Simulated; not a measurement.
# Li4Cl4, r2SCAN: a self-consistent calculation at fixed positions

Program: an electronic-structure code (development build), plane waves with its own PAW datasets. The cell is a known structure type with other elements put in, at an estimated volume, with no exact symmetry. It was generated, and needn't be a real material.

## Input

Lengths are in Å, energies in eV and positions fractional. Keys for the starting density, mixing and convergence are left out.

```yaml
crystal:
  lattice:
    - [-2.60277228, -0.00905902, 2.59552406]
    - [2.59046486, -5.19560773, 2.60133568]
    - [2.63061346, 5.2176373, 2.60524721]
  atoms:
    - { symbol: Li, position: [0.925689, 0.973759, 0.005201] }
    - { symbol: Li, position: [0.030974, 0.495906, 0.507353] }
    - { symbol: Li, position: [0.452889, 0.007965, 0.460565] }
    - { symbol: Li, position: [0.488361, 0.542593, 0.033924] }
    - { symbol: Cl, position: [0.983064, 0.261511, 0.782907] }
    - { symbol: Cl, position: [0.994491, 0.754875, 0.250779] }
    - { symbol: Cl, position: [0.492382, 0.294693, 0.263983] }
    - { symbol: Cl, position: [0.566976, 0.73311, 0.751716] }
kpoints:
  mp_grid: { grid: [5, 3, 3], shift: [0.5, 0.0, 0.0] }
magnetization:
  spin_polarized: false
scf:
  occupations: { method: gaussian, width: 0.1476 }
  lower_state_search: "off"
hamiltonian:
  pseudopotentials: { kind: paw }
  xc: r2scan
basis:
  ecutwfc: 500
```

## Result

- Free energy: -5170.6641 eV per cell, -646.3330 eV per atom (its zero depends on the PAW datasets)
- Energy extrapolated to zero smearing: -5170.6641 eV per cell
- Valence electrons: 40
- k-points at the start of the run: 23
- Spin: not polarised

Electrons near each atom are the smooth valence density's integral over a sphere (radii in Å: Li 1.40, Cl 1.28). The spheres may overlap, only waves up to 11 Å⁻¹ are summed, and the values aren't ionic charges.

| Atom | Electrons |
|---|---|
| Li 1 | 2.70 |
| Li 2 | 2.68 |
| Li 3 | 2.52 |
| Li 4 | 2.74 |
| Cl 5 | 6.24 |
| Cl 6 | 6.30 |
| Cl 7 | 6.28 |
| Cl 8 | 6.29 |

Long-wave Fourier components of the smooth valence density, as its integral over the cell times exp(-iG·r), in electrons:

| h k l | d, Å | Re | Im |
|---|---|---|---|
| 0 0 1 | 6.035 | 0.79 | -1.07 |
| 0 1 0 | 6.001 | -2.54 | 0.99 |
| 0 1 -1 | 5.207 | -0.03 | 0.39 |
| 0 1 1 | 3.687 | 0.40 | 0.59 |
| 1 0 0 | 3.676 | 0.22 | 2.07 |
| 0 1 -2 | 3.148 | -0.81 | -1.27 |
| 1 0 -1 | 3.146 | 2.91 | 0.65 |
| 1 1 0 | 3.135 | -0.50 | 0.70 |
| 1 -1 0 | 3.134 | 2.71 | 0.59 |
| 0 2 -1 | 3.133 | -3.13 | 0.83 |
| 1 0 1 | 3.132 | -1.38 | 2.80 |
| 0 0 2 | 3.017 | -7.12 | 2.05 |
| 1 1 -1 | 3.010 | -7.13 | 1.68 |
| 0 2 0 | 3.000 | -6.68 | 1.49 |

This state isn't known to be the ground state.
